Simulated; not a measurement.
# Mo4Ni8, r2SCAN: a self-consistent calculation at fixed positions

Program: an electronic-structure code (development build), plane waves with its own PAW datasets. The cell is a known structure type with other elements put in, at an estimated volume. It was generated, and needn't be a real material.

## Input

Lengths are in Å, energies in eV and positions fractional. Keys for the starting density, mixing and convergence are left out.

```yaml
crystal:
  lattice:
    - [4.562601, 0.0, 0.0]
    - [-2.281301, 3.95133, 0.0]
    - [0.0, 0.0, 7.582433]
  atoms:
    - { symbol: Mo, position: [0.33333, 0.66667, 0.56934] }
    - { symbol: Mo, position: [0.66666, 0.33333, 0.06934] }
    - { symbol: Mo, position: [0.33333, 0.66667, 0.93066] }
    - { symbol: Mo, position: [0.66667, 0.33334, 0.43066] }
    - { symbol: Ni, position: [0.0, 0.0, 0.5] }
    - { symbol: Ni, position: [0.0, 0.0, 0.0] }
    - { symbol: Ni, position: [0.17084, 0.34169, 0.25] }
    - { symbol: Ni, position: [0.82915, 0.17084, 0.75] }
    - { symbol: Ni, position: [0.65831, 0.82915, 0.25] }
    - { symbol: Ni, position: [0.82916, 0.65831, 0.75] }
    - { symbol: Ni, position: [0.17085, 0.82916, 0.25] }
    - { symbol: Ni, position: [0.34169, 0.17085, 0.75] }
kpoints:
  mp_grid: { grid: [5, 5, 3], shift: [0.0, 0.0, 0.0] }
magnetization:
  spin_polarized: false
scf:
  occupations: { method: fermi_dirac, width: 0.0648 }
  lower_state_search: "off"
hamiltonian:
  pseudopotentials: { kind: paw }
  xc: r2scan
basis:
  ecutwfc: 500
```

## Result

- Free energy: -66631.9992 eV per cell, -5552.6666 eV per atom (its zero depends on the PAW datasets)
- Energy extrapolated to zero smearing: -66631.8727 eV per cell
- Valence electrons: 200
- k-points at the start of the run: 10
- Spin: not polarised

Electrons near each atom are the smooth valence density's integral over a sphere (radii in Å: Mo 1.40, Ni 1.38). The spheres may overlap, only waves up to 11 Å⁻¹ are summed, and the values aren't ionic charges.

| Atom | Electrons |
|---|---|
| Mo 1 | 12.85 |
| Mo 2 | 12.85 |
| Mo 3 | 12.85 |
| Mo 4 | 12.85 |
| Ni 5 | 18.28 |
| Ni 6 | 18.28 |
| Ni 7 | 18.38 |
| Ni 8 | 18.38 |
| Ni 9 | 18.38 |
| Ni 10 | 18.38 |
| Ni 11 | 18.38 |
| Ni 12 | 18.38 |

Long-wave Fourier components of the smooth valence density, as the integral over the cell of the density times exp(-iG·r), in electrons:

| h k l | d, Å | Re | Im |
|---|---|---|---|
| 0 1 0 | 3.951 | 23.3 | 0.00 |
| 1 0 0 | 3.951 | 23.3 | 0.00 |
| 1 -1 0 | 3.951 | 23.3 | 0.00 |
| 0 0 2 | 3.791 | -35.5 | 0.00 |
| 0 1 1 | 3.504 | 13.8 | 0.00 |
| 0 1 -1 | 3.504 | -13.8 | 0.00 |
| 1 0 1 | 3.504 | -13.8 | 0.00 |
| 1 0 -1 | 3.504 | 13.8 | 0.00 |
| 1 -1 1 | 3.504 | 13.8 | 0.00 |
| 1 -1 -1 | 3.504 | -13.8 | 0.00 |
| 0 1 2 | 2.736 | 6.45 | 0.00 |
| 0 1 -2 | 2.736 | 6.45 | 0.00 |
| 1 0 2 | 2.736 | 6.45 | 0.00 |
| 1 0 -2 | 2.736 | 6.45 | 0.00 |

This state isn't known to be the ground state. Spin polarisation was switched off, and a magnetic state may lie much lower.
